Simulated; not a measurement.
# Bi6Si6O4, r2SCAN: a self-consistent calculation at fixed positions

Program: an electronic-structure code (development build), plane waves with its own PAW datasets. The cell is a known structure type with other elements put in, at an estimated volume. It was generated, and needn't be a real material.

## Input

Lengths are in Å, energies in eV and positions fractional. Keys for the starting density, mixing and convergence are left out.

```yaml
crystal:
  lattice:
    - [0.0, 3.899144, 0.0]
    - [3.899144, 0.0, 0.0]
    - [1.949572, 1.949572, -20.288134]
  atoms:
    - { symbol: Bi, position: [0.05699, 0.05699, 0.88602] }
    - { symbol: Bi, position: [0.94301, 0.94301, 0.11398] }
    - { symbol: Bi, position: [0.20865, 0.20865, 0.5827] }
    - { symbol: Bi, position: [0.79135, 0.79135, 0.4173] }
    - { symbol: Bi, position: [0.38245, 0.38245, 0.2351] }
    - { symbol: Bi, position: [0.61755, 0.61755, 0.7649] }
    - { symbol: Si, position: [0.14595, 0.14595, 0.7081] }
    - { symbol: Si, position: [0.85405, 0.85405, 0.2919] }
    - { symbol: Si, position: [0.287, 0.287, 0.426] }
    - { symbol: Si, position: [0.713, 0.713, 0.574] }
    - { symbol: Si, position: [0.47748, 0.47748, 0.04504] }
    - { symbol: Si, position: [0.52252, 0.52252, 0.95496] }
    - { symbol: O, position: [0.5852, 0.0852, 0.8296] }
    - { symbol: O, position: [0.0852, 0.5852, 0.8296] }
    - { symbol: O, position: [0.4148, 0.9148, 0.1704] }
    - { symbol: O, position: [0.9148, 0.4148, 0.1704] }
kpoints:
  mp_grid: { grid: [5, 5, 1], shift: [0.5, 0.5, 0.0] }
magnetization:
  spin_polarized: false
scf:
  occupations: { method: fermi_dirac }
  lower_state_search: "off"
hamiltonian:
  pseudopotentials: { kind: paw }
  xc: r2scan
basis:
  ecutwfc: 500
```

## Result

- Free energy: -80559.1382 eV per cell, -5034.9461 eV per atom (its zero depends on the PAW datasets)
- Energy extrapolated to zero smearing: -80559.0151 eV per cell
- Valence electrons: 138
- k-points at the start of the run: 9
- Spin: not polarised

Electrons near each atom are the smooth valence density's integral over a sphere (radii in Å: Bi 1.40, Si 1.40, O 0.95). The spheres may overlap, only waves up to 11 Å⁻¹ are summed, and the values aren't ionic charges.

| Atom | Electrons |
|---|---|
| Bi 1 | 12.76 |
| Bi 2 | 12.76 |
| Bi 3 | 13.02 |
| Bi 4 | 13.02 |
| Bi 5 | 12.73 |
| Bi 6 | 12.73 |
| Si 7 | 3.13 |
| Si 8 | 3.13 |
| Si 9 | 3.12 |
| Si 10 | 3.12 |
| Si 11 | 3.68 |
| Si 12 | 3.68 |
| O 13 | 5.70 |
| O 14 | 5.70 |
| O 15 | 5.70 |
| O 16 | 5.70 |

Long-wave Fourier components of the smooth valence density, as its integral over the cell times exp(-iG·r), in electrons:

| h k l | d, Å | Re | Im |
|---|---|---|---|
| 0 0 1 | 20.288 | 9.34 | 0.00 |
| 0 0 2 | 10.144 | -17.9 | 0.00 |
| 0 0 3 | 6.763 | -36.5 | 0.00 |
| 0 0 4 | 5.072 | -17.6 | 0.00 |
| 0 0 5 | 4.058 | 20.2 | 0.00 |
| 0 1 0 | 3.881 | 6.49 | 0.00 |
| 0 1 1 | 3.881 | 6.49 | 0.00 |
| 1 0 0 | 3.881 | 6.49 | 0.00 |
| 1 0 1 | 3.881 | 6.49 | 0.00 |
| 0 1 2 | 3.747 | 2.75 | 0.00 |
| 0 1 -1 | 3.747 | 2.75 | 0.00 |
| 1 0 2 | 3.747 | 2.75 | 0.00 |
| 1 0 -1 | 3.747 | 2.75 | 0.00 |
| 0 1 3 | 3.514 | 23.7 | 0.00 |

This state isn't known to be the ground state.
